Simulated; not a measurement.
# P2Na6, a composed functional: a self-consistent calculation at fixed positions

Program: an electronic-structure code (development build), plane waves with its own PAW datasets. The cell is a known structure type with other elements put in, at an estimated volume, with no exact symmetry. It was generated, and needn't be a real material.

## Input

Lengths are in Å, energies in eV and positions fractional. Keys for the starting density, mixing and convergence are left out.

```yaml
crystal:
  lattice:
    - [4.95584085, -0.01154028, 0.01968477]
    - [-2.48791391, 4.21724039, -0.00172771]
    - [0.03475105, 0.01654249, 8.90692228]
  atoms:
    - { symbol: P, position: [0.259869, 0.690747, 0.234538] }
    - { symbol: P, position: [0.67876, 0.376264, 0.762447] }
    - { symbol: Na, position: [0.922498, 0.044925, 0.238849] }
    - { symbol: Na, position: [0.063616, 0.052384, 0.747963] }
    - { symbol: Na, position: [0.326115, 0.643486, 0.565417] }
    - { symbol: Na, position: [0.645979, 0.360052, 0.133197] }
    - { symbol: Na, position: [0.260115, 0.60933, 0.959164] }
    - { symbol: Na, position: [0.676539, 0.328378, 0.416608] }
kpoints:
  mp_grid: { grid: [4, 4, 2], shift: [0.5, 0.5, 0.5] }
magnetization:
  spin_polarized: false
scf:
  occupations: { method: gaussian, width: 0.053 }
  lower_state_search: "off"
hamiltonian:
  pseudopotentials: { kind: paw }
  xc:
    exchange: { pbe: { weight: 1.0, kappa: 0.763, mu: 0.1793 } }
    correlation: pbe
basis:
  ecutwfc: 420
```

## Result

- Free energy: -10385.3399 eV per cell, -1298.1675 eV per atom (its zero depends on the PAW datasets)
- Energy extrapolated to zero smearing: -10385.3399 eV per cell
- Valence electrons: 64
- k-points at the start of the run: 16
- Spin: not polarised

Electrons near each atom are the smooth valence density's integral over a sphere (radii in Å: P 1.39, Na 1.40). The spheres may overlap, only waves up to 11 Å⁻¹ are summed, and the values aren't ionic charges.

| Atom | Electrons |
|---|---|
| P 1 | 4.41 |
| P 2 | 4.24 |
| Na 3 | 8.40 |
| Na 4 | 8.38 |
| Na 5 | 8.26 |
| Na 6 | 8.36 |
| Na 7 | 8.38 |
| Na 8 | 8.31 |

Long-wave Fourier components of the smooth valence density, as its integral over the cell times exp(-iG·r), in electrons:

| h k l | d, Å | Re | Im |
|---|---|---|---|
| 0 0 1 | 8.907 | 0.07 | -4.89 |
| 0 0 2 | 4.453 | -7.18 | -4.20 |
| 1 -1 0 | 4.280 | -4.70 | 2.46 |
| 1 0 0 | 4.262 | 0.07 | -1.26 |
| 0 1 0 | 4.211 | -7.94 | -5.38 |
| 1 -1 1 | 3.865 | -1.77 | 5.10 |
| 1 0 1 | 3.858 | 15.4 | -0.01 |
| 1 -1 -1 | 3.850 | 4.03 | -4.48 |
| 1 0 -1 | 3.832 | -10.0 | -5.33 |
| 0 1 1 | 3.813 | -7.10 | 1.93 |
| 0 1 -1 | 3.802 | 4.57 | 0.10 |
| 1 -1 2 | 3.093 | -15.2 | 1.25 |
| 1 0 2 | 3.093 | -16.0 | -5.29 |
| 1 -1 -2 | 3.078 | -17.4 | 5.98 |

This state isn't known to be the ground state.
